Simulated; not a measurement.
# Cs2F6Co, r2SCAN +U: a self-consistent calculation at fixed positions

Program: an electronic-structure code (development build), plane waves with its own PAW datasets. The cell is strained, with displaced atoms. It was generated, and needn't be a real material.

## Input

Lengths are in Å, energies in eV and positions fractional. Keys for the starting density, mixing and convergence are left out.

```yaml
crystal:
  lattice:
    - [-0.016664, 4.509128, 4.507684]
    - [4.465085, 0.057731, 4.433289]
    - [4.504968, 4.474616, 0.017849]
  atoms:
    - { symbol: Cs, position: [0.264334, 0.254428, 0.24506] }
    - { symbol: Cs, position: [0.756609, 0.773882, 0.741093] }
    - { symbol: F, position: [0.77149, 0.204176, 0.205761] }
    - { symbol: F, position: [0.182086, 0.791042, 0.212821] }
    - { symbol: F, position: [0.198356, 0.812631, 0.777389] }
    - { symbol: F, position: [0.821282, 0.195857, 0.786546] }
    - { symbol: F, position: [0.213277, 0.180153, 0.794836] }
    - { symbol: F, position: [0.798539, 0.803448, 0.22556] }
    - { symbol: Co, position: [0.977847, 0.028871, 0.998823] }
kpoints:
  mp_grid: { grid: [4, 4, 4], shift: [0.0, 0.5, 0.0] }
magnetization:
  spin_polarized: true
scf:
  occupations: { method: fermi_dirac }
hamiltonian:
  pseudopotentials: { kind: paw }
  xc: r2scan
  hubbard:
    projectors: all-electron-ortho-atomic
    sites: [{ species: Co, l: d, u: 6.28, j: 0.46 }]
    double_counting: amf
basis:
  ecutwfc: 500
```

## Result

- Free energy: -21369.9146 eV per cell, -2374.4350 eV per atom (its zero depends on the PAW datasets)
- Energy extrapolated to zero smearing: -21369.9146 eV per cell
- Valence electrons: 77
- k-points at the start of the run: 32
- Spin: collinear
- Total spin moment of the cell: about 1.0 μB

Electrons near each atom are the smooth valence density's integral over a sphere (radii in Å: Cs 1.40, F 0.96, Co 1.39). The spheres may overlap, only waves up to 11 Å⁻¹ are summed, and the values aren't ionic charges. The spin moments are the program's own, from other spheres that don't overlap.

| Atom | Electrons | Spin moment, μB |
|---|---|---|
| Cs 1 | 6.68 | 0.00 |
| Cs 2 | 6.68 | 0.00 |
| F 3 | 6.77 | 0.04 |
| F 4 | 6.71 | 0.06 |
| F 5 | 6.69 | 0.02 |
| F 6 | 6.81 | 0.07 |
| F 7 | 6.75 | 0.06 |
| F 8 | 6.73 | 0.04 |
| Co 9 | 18.90 | 0.60 |

Eigenvalues of the Hubbard occupation matrices (spin up; spin down):

- Co 9 3d: 0.33 0.35 0.99 0.99 1.00; 0.14 0.39 0.48 1.00 1.00

Long-wave Fourier components of the smooth valence density, as the integral over the cell of the density times exp(-iG·r), in electrons:

| h k l | d, Å | Re | Im |
|---|---|---|---|
| 1 0 0 | 5.213 | 26.2 | 2.04 |
| 1 1 1 | 5.187 | 28.9 | -0.15 |
| 0 0 1 | 5.159 | 23.2 | 0.06 |
| 0 1 0 | 5.098 | 28.2 | -2.35 |
| 0 1 1 | 4.493 | 17.8 | -1.57 |
| 1 0 1 | 4.462 | 18.7 | 2.95 |
| 1 1 0 | 4.461 | 18.9 | 1.79 |
| 2 1 1 | 3.188 | 13.7 | 2.81 |
| 1 0 -1 | 3.186 | 9.86 | 0.08 |
| 1 1 2 | 3.175 | 11.2 | -3.78 |
| 1 -1 0 | 3.158 | 11.8 | 2.10 |
| 1 2 1 | 3.146 | 13.3 | -3.51 |
| 0 1 -1 | 3.123 | 10.8 | -5.79 |
| 1 -1 -1 | 2.717 | 9.92 | 2.54 |

This state isn't known to be the ground state.
